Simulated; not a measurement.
# Ag2Be4, a composed functional: a self-consistent calculation at fixed positions

Program: an electronic-structure code (development build), plane waves with its own PAW datasets. The cell is strained, with displaced atoms. It was generated, and needn't be a real material.

## Input

Lengths are in Å, energies in eV and positions fractional. Keys for the starting density, mixing and convergence are left out.

```yaml
crystal:
  lattice:
    - [-0.060067, 3.175063, 3.111511]
    - [3.138884, 0.002742, 3.048702]
    - [3.121405, 3.094775, 0.020221]
  atoms:
    - { symbol: Ag, position: [0.021077, 0.944118, 0.021607] }
    - { symbol: Ag, position: [0.262612, 0.219236, 0.260897] }
    - { symbol: Be, position: [0.683128, 0.624294, 0.702279] }
    - { symbol: Be, position: [0.078555, 0.583017, 0.699361] }
    - { symbol: Be, position: [0.584489, 0.612076, 0.203705] }
    - { symbol: Be, position: [0.624209, 0.097829, 0.673979] }
kpoints:
  mp_grid: { grid: [5, 5, 5], shift: [0.0, 0.0, 0.5] }
magnetization:
  spin_polarized: false
scf:
  occupations: { method: fermi_dirac, width: 0.0111 }
  lower_state_search: "off"
hamiltonian:
  pseudopotentials: { kind: paw }
  xc: { exchange: r2scan, correlation: pbe }
basis:
  ecutwfc: 500
```

## Result

- Free energy: -15578.2968 eV per cell, -2596.3828 eV per atom (its zero depends on the PAW datasets)
- Energy extrapolated to zero smearing: -15578.2967 eV per cell
- Valence electrons: 46
- k-points at the start of the run: 63
- Spin: not polarised

Electrons near each atom are the smooth valence density's integral over a sphere (radii in Å: Ag 1.40, Be 1.31). The spheres may overlap, only waves up to 11 Å⁻¹ are summed, and the values aren't ionic charges.

| Atom | Electrons |
|---|---|
| Ag 1 | 18.48 |
| Ag 2 | 18.44 |
| Be 3 | 2.52 |
| Be 4 | 2.49 |
| Be 5 | 2.33 |
| Be 6 | 2.35 |

Long-wave Fourier components of the smooth valence density, as its integral over the cell times exp(-iG·r), in electrons:

| h k l | d, Å | Re | Im |
|---|---|---|---|
| 1 0 0 | 3.681 | 12.1 | -14.6 |
| 1 1 1 | 3.590 | 12.3 | 13.4 |
| 0 1 0 | 3.583 | 14.6 | -7.81 |
| 0 0 1 | 3.558 | 12.3 | -14.2 |
| 0 1 1 | 3.159 | -0.35 | 1.17 |
| 1 0 1 | 3.132 | -0.85 | -1.27 |
| 1 1 0 | 3.069 | -0.80 | 1.30 |
| 1 -1 0 | 2.252 | 17.9 | -7.15 |
| 2 1 1 | 2.222 | 19.3 | -0.71 |
| 1 0 -1 | 2.216 | 19.1 | -0.23 |
| 1 1 2 | 2.198 | 19.0 | -0.60 |
| 1 2 1 | 2.187 | 17.7 | 6.32 |
| 0 1 -1 | 2.163 | 17.1 | 6.75 |
| 1 -1 -1 | 1.923 | 8.93 | 5.00 |

This state isn't known to be the ground state.
